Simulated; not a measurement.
# Se4Lu4, a composed functional: a self-consistent calculation at fixed positions

Program: an electronic-structure code (development build), plane waves with its own PAW datasets. The cell is a known structure type with other elements put in, at an estimated volume, with no exact symmetry. It was generated, and needn't be a real material.

## Input

Lengths are in Å, energies in eV and positions fractional. Keys for the starting density, mixing and convergence are left out.

```yaml
crystal:
  lattice:
    - [-2.8638366, -0.00240744, 2.83401416]
    - [2.863638, -5.74417062, 2.83863044]
    - [2.95085392, 5.82657369, 2.91621863]
  atoms:
    - { symbol: Se, position: [0.011975, 0.244938, 0.75935] }
    - { symbol: Se, position: [0.993055, 0.751684, 0.273095] }
    - { symbol: Se, position: [0.501568, 0.252205, 0.23931] }
    - { symbol: Se, position: [0.494921, 0.762186, 0.772436] }
    - { symbol: Lu, position: [0.981663, 0.998392, 0.002202] }
    - { symbol: Lu, position: [0.996728, 0.501359, 0.511487] }
    - { symbol: Lu, position: [0.497165, 0.994436, 0.492052] }
    - { symbol: Lu, position: [0.517862, 0.513165, 0.002573] }
kpoints:
  mp_grid: { grid: [5, 3, 3], shift: [0.5, 0.5, 0.0] }
magnetization:
  spin_polarized: false
scf:
  occupations: { method: fermi_dirac, width: 0.037 }
  lower_state_search: "off"
hamiltonian:
  pseudopotentials: { kind: paw }
  xc: { exchange: { pbe: 0.55, rpbe: 0.45 }, correlation: pbe }
basis:
  ecutwfc: 420
```

## Result

- Free energy: -80850.6564 eV per cell, -10106.3321 eV per atom (its zero depends on the PAW datasets)
- Energy extrapolated to zero smearing: -80850.6453 eV per cell
- Valence electrons: 164
- k-points at the start of the run: 23
- Spin: not polarised

Electrons near each atom are the smooth valence density's integral over a sphere (radii in Å: Se 1.40, Lu 1.40). The spheres may overlap, only waves up to 11 Å⁻¹ are summed, and the values aren't ionic charges.

| Atom | Electrons |
|---|---|
| Se 1 | 15.15 |
| Se 2 | 15.20 |
| Se 3 | 15.16 |
| Se 4 | 15.20 |
| Lu 5 | 22.86 |
| Lu 6 | 22.78 |
| Lu 7 | 22.82 |
| Lu 8 | 22.83 |

Long-wave Fourier components of the smooth valence density, as its integral over the cell times exp(-iG·r), in electrons:

| h k l | d, Å | Re | Im |
|---|---|---|---|
| 0 0 1 | 6.743 | 1.88 | -0.16 |
| 0 1 0 | 6.616 | 1.61 | 3.07 |
| 0 1 -1 | 5.785 | 0.11 | 0.30 |
| 0 1 1 | 4.090 | 0.27 | -1.66 |
| 1 0 0 | 4.029 | -0.05 | 3.88 |
| 0 1 -2 | 3.515 | 5.91 | -1.63 |
| 1 0 -1 | 3.473 | -5.40 | 1.49 |
| 0 2 -1 | 3.461 | -1.13 | -3.48 |
| 1 -1 0 | 3.453 | 0.60 | 1.06 |
| 1 0 1 | 3.445 | -1.54 | 6.51 |
| 1 1 0 | 3.429 | -1.60 | -2.46 |
| 0 0 2 | 3.372 | 27.2 | 4.56 |
| 0 2 0 | 3.308 | 25.9 | -0.06 |
| 1 1 -1 | 3.308 | 25.8 | -1.44 |

This state isn't known to be the ground state.
